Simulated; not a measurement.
# Ni4N4, PBE: a self-consistent calculation at fixed positions

Program: an electronic-structure code (development build), plane waves with its own PAW datasets. The cell is a known structure type with other elements put in, at an estimated volume. It was generated, and needn't be a real material.

## Input

Lengths are in Å, energies in eV and positions fractional. Keys for the starting density, mixing and convergence are left out.

```yaml
crystal:
  lattice:
    - [5.107066, 0.0, 0.0]
    - [0.0, 4.729156, 0.0]
    - [0.0, 0.0, 3.012739]
  atoms:
    - { symbol: Ni, position: [0.19, 0.005, 0.25] }
    - { symbol: Ni, position: [0.81, 0.995, 0.75] }
    - { symbol: Ni, position: [0.69, 0.495, 0.75] }
    - { symbol: Ni, position: [0.31, 0.505, 0.25] }
    - { symbol: "N", position: [0.583, 0.188, 0.25] }
    - { symbol: "N", position: [0.417, 0.812, 0.75] }
    - { symbol: "N", position: [0.083, 0.312, 0.75] }
    - { symbol: "N", position: [0.917, 0.688, 0.25] }
kpoints:
  mp_grid: { grid: [4, 4, 6], shift: [0.0, 0.0, 0.5] }
magnetization:
  spin_polarized: false
scf:
  occupations: { method: fermi_dirac, width: 0.0352 }
  lower_state_search: "off"
hamiltonian:
  pseudopotentials: { kind: paw }
  xc: pbe
basis:
  ecutwfc: 420
```

## Result

- Free energy: -24888.2046 eV per cell, -3111.0256 eV per atom (its zero depends on the PAW datasets)
- Energy extrapolated to zero smearing: -24888.1921 eV per cell
- Valence electrons: 92
- k-points at the start of the run: 27
- Spin: not polarised

Electrons near each atom are the smooth valence density's integral over a sphere (radii in Å: Ni 1.38, N 1.02). The spheres may overlap, only waves up to 11 Å⁻¹ are summed, and the values aren't ionic charges.

| Atom | Electrons |
|---|---|
| Ni 1 | 18.08 |
| Ni 2 | 18.08 |
| Ni 3 | 18.08 |
| Ni 4 | 18.08 |
| N 5 | 4.64 |
| N 6 | 4.64 |
| N 7 | 4.64 |
| N 8 | 4.64 |

Long-wave Fourier components of the smooth valence density, as its integral over the cell times exp(-iG·r), in electrons:

| h k l | d, Å | Re | Im |
|---|---|---|---|
| 1 1 0 | 3.470 | 16.3 | 0.00 |
| 1 -1 0 | 3.470 | 16.3 | 0.00 |
| 1 0 1 | 2.595 | -40.9 | 0.00 |
| 1 0 -1 | 2.595 | 40.9 | 0.00 |
| 2 0 0 | 2.554 | -30.5 | 0.00 |
| 0 2 0 | 2.365 | 40.0 | 0.00 |
| 1 1 1 | 2.275 | 7.25 | 0.00 |
| 1 1 -1 | 2.275 | -7.25 | 0.00 |
| 1 -1 1 | 2.275 | -7.25 | 0.00 |
| 1 -1 -1 | 2.275 | 7.25 | 0.00 |
| 2 1 0 | 2.247 | -8.62 | 0.00 |
| 2 -1 0 | 2.247 | 8.62 | 0.00 |
| 1 2 0 | 2.146 | 0.59 | 0.00 |
| 1 -2 0 | 2.146 | -0.59 | 0.00 |

This state isn't known to be the ground state.
